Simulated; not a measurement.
# I2Dy2O2, r2SCAN: a self-consistent calculation at fixed positions

Program: an electronic-structure code (development build), plane waves with its own PAW datasets. The cell is a known structure type with other elements put in, at an estimated volume. It was generated, and needn't be a real material.

## Input

Lengths are in Å, energies in eV and positions fractional. Keys for the starting density, mixing and convergence are left out.

```yaml
crystal:
  lattice:
    - [3.926942, 0.0, 0.0]
    - [0.0, 3.926942, 0.0]
    - [0.0, 0.0, 9.260187]
  atoms:
    - { symbol: I, position: [0.0, 0.5, 0.68] }
    - { symbol: I, position: [0.5, 0.0, 0.32] }
    - { symbol: Dy, position: [0.0, 0.5, 0.125], spin: 5.0 }
    - { symbol: Dy, position: [0.5, 0.0, 0.875], spin: -5.0 }
    - { symbol: O, position: [0.0, 0.0, 0.0] }
    - { symbol: O, position: [0.5, 0.5, 0.0] }
kpoints:
  mp_grid: { grid: [5, 5, 2], shift: [0.5, 0.5, 0.5] }
magnetization:
  spin_polarized: true
scf:
  occupations: { method: cold, width: 0.0626 }
hamiltonian:
  pseudopotentials: { kind: paw }
  xc: r2scan
basis:
  ecutwfc: 500
```

## Result

- Free energy: -37441.9407 eV per cell, -6240.3235 eV per atom (its zero depends on the PAW datasets)
- Energy extrapolated to zero smearing: -37441.9407 eV per cell
- Valence electrons: 86
- k-points at the start of the run: 6
- Spin: collinear
- Total spin moment of the cell: about 0.0 μB

Electrons near each atom are the smooth valence density's integral over a sphere (radii in Å: I 1.40, Dy 1.40, O 0.95). The spheres may overlap, only waves up to 11 Å⁻¹ are summed, and the values aren't ionic charges. The spin moments are the program's own, from other spheres that don't overlap.

| Atom | Electrons | Spin moment, μB |
|---|---|---|
| I 1 | 15.16 | 0.00 |
| I 2 | 15.16 | 0.00 |
| Dy 3 | 17.77 | 4.90 |
| Dy 4 | 17.77 | -4.90 |
| O 5 | 5.76 | 0.00 |
| O 6 | 5.76 | 0.00 |

Long-wave Fourier components of the smooth valence density, as its integral over the cell times exp(-iG·r), in electrons:

| h k l | d, Å | Re | Im |
|---|---|---|---|
| 0 0 1 | 9.260 | 24.6 | 0.00 |
| 0 0 2 | 4.630 | -6.08 | 0.00 |
| 0 1 1 | 3.615 | 0.00 | -1.39 |
| 0 1 -1 | 3.615 | 0.00 | 1.39 |
| 1 0 1 | 3.615 | 0.00 | 1.39 |
| 1 0 -1 | 3.615 | 0.00 | -1.39 |
| 0 0 3 | 3.087 | 11.3 | 0.00 |
| 0 1 2 | 2.995 | 0.00 | 40.6 |
| 0 1 -2 | 2.995 | 0.00 | -40.6 |
| 1 0 2 | 2.995 | 0.00 | -40.6 |
| 1 0 -2 | 2.995 | 0.00 | 40.6 |
| 1 1 0 | 2.777 | -33.8 | 0.00 |
| 1 -1 0 | 2.777 | -33.8 | 0.00 |
| 1 1 1 | 2.660 | -0.10 | 0.00 |

This state isn't known to be the ground state. An open f shell has many self-consistent states, and a run often ends in a higher one.
